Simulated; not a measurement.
# Ru2Sn8Mg2, PBE: a self-consistent calculation at fixed positions

Program: an electronic-structure code (development build), plane waves with its own PAW datasets. The cell is strained, with displaced atoms. It was generated, and needn't be a real material.

## Input

Lengths are in Å, energies in eV and positions fractional. Keys for the starting density, mixing and convergence are left out.

```yaml
crystal:
  lattice:
    - [-0.025784, 6.761398, 0.025027]
    - [6.709694, -0.025784, 0.001581]
    - [3.340646, 3.34707, -5.549033]
  atoms:
    - { symbol: Ru, position: [0.260608, 0.255727, 0.490163] }
    - { symbol: Ru, position: [0.744672, 0.755099, 0.503135] }
    - { symbol: Sn, position: [0.687222, 0.478267, 0.296717] }
    - { symbol: Sn, position: [0.507773, 0.032132, 0.263544] }
    - { symbol: Sn, position: [0.032359, 0.220905, 0.266145] }
    - { symbol: Sn, position: [0.231924, 0.704657, 0.272794] }
    - { symbol: Sn, position: [0.779855, 0.309889, 0.711499] }
    - { symbol: Sn, position: [0.966783, 0.802078, 0.733513] }
    - { symbol: Sn, position: [0.480381, 0.994846, 0.706835] }
    - { symbol: Sn, position: [0.30664, 0.495822, 0.71484] }
    - { symbol: Mg, position: [0.993792, 0.001859, 0.981273] }
    - { symbol: Mg, position: [0.513484, 0.495252, 0.023701] }
kpoints:
  mp_grid: { grid: [3, 3, 3], shift: [0.0, 0.5, 0.5] }
magnetization:
  spin_polarized: false
scf:
  occupations: { method: gaussian, width: 0.0187 }
  lower_state_search: "off"
hamiltonian:
  pseudopotentials: { kind: paw }
  xc: pbe
basis:
  ecutwfc: 420
```

## Result

- Free energy: -63799.6765 eV per cell, -5316.6397 eV per atom (its zero depends on the PAW datasets)
- Energy extrapolated to zero smearing: -63799.6759 eV per cell
- Valence electrons: 164
- k-points at the start of the run: 14
- Spin: not polarised

Electrons near each atom are the smooth valence density's integral over a sphere (radii in Å: Ru 1.40, Sn 1.40, Mg 1.40). The spheres may overlap, only waves up to 11 Å⁻¹ are summed, and the values aren't ionic charges.

| Atom | Electrons |
|---|---|
| Ru 1 | 15.34 |
| Ru 2 | 15.11 |
| Sn 3 | 12.43 |
| Sn 4 | 12.37 |
| Sn 5 | 12.31 |
| Sn 6 | 12.32 |
| Sn 7 | 12.33 |
| Sn 8 | 12.33 |
| Sn 9 | 12.37 |
| Sn 10 | 12.31 |
| Mg 11 | 9.04 |
| Mg 12 | 9.25 |

Long-wave Fourier components of the smooth valence density, as its integral over the cell times exp(-iG·r), in electrons:

| h k l | d, Å | Re | Im |
|---|---|---|---|
| 1 0 0 | 5.797 | -6.86 | 0.03 |
| 1 0 1 | 5.759 | -0.81 | 3.50 |
| 0 1 0 | 5.747 | -1.89 | -4.30 |
| 0 1 1 | 5.744 | -3.10 | 3.88 |
| 0 0 1 | 5.562 | -26.9 | -1.24 |
| 1 -1 0 | 4.781 | 16.0 | -2.65 |
| 1 1 1 | 4.744 | 13.6 | -1.00 |
| 1 -1 -1 | 3.634 | -4.85 | -1.77 |
| 1 1 0 | 3.620 | -0.24 | 1.17 |
| 1 -1 1 | 3.617 | -0.88 | 2.43 |
| 1 1 2 | 3.600 | -6.33 | 1.26 |
| 2 0 1 | 3.381 | 10.6 | -2.22 |
| 0 2 1 | 3.355 | 11.5 | 0.60 |
| 1 0 -1 | 3.261 | 7.63 | -3.41 |

This state isn't known to be the ground state.
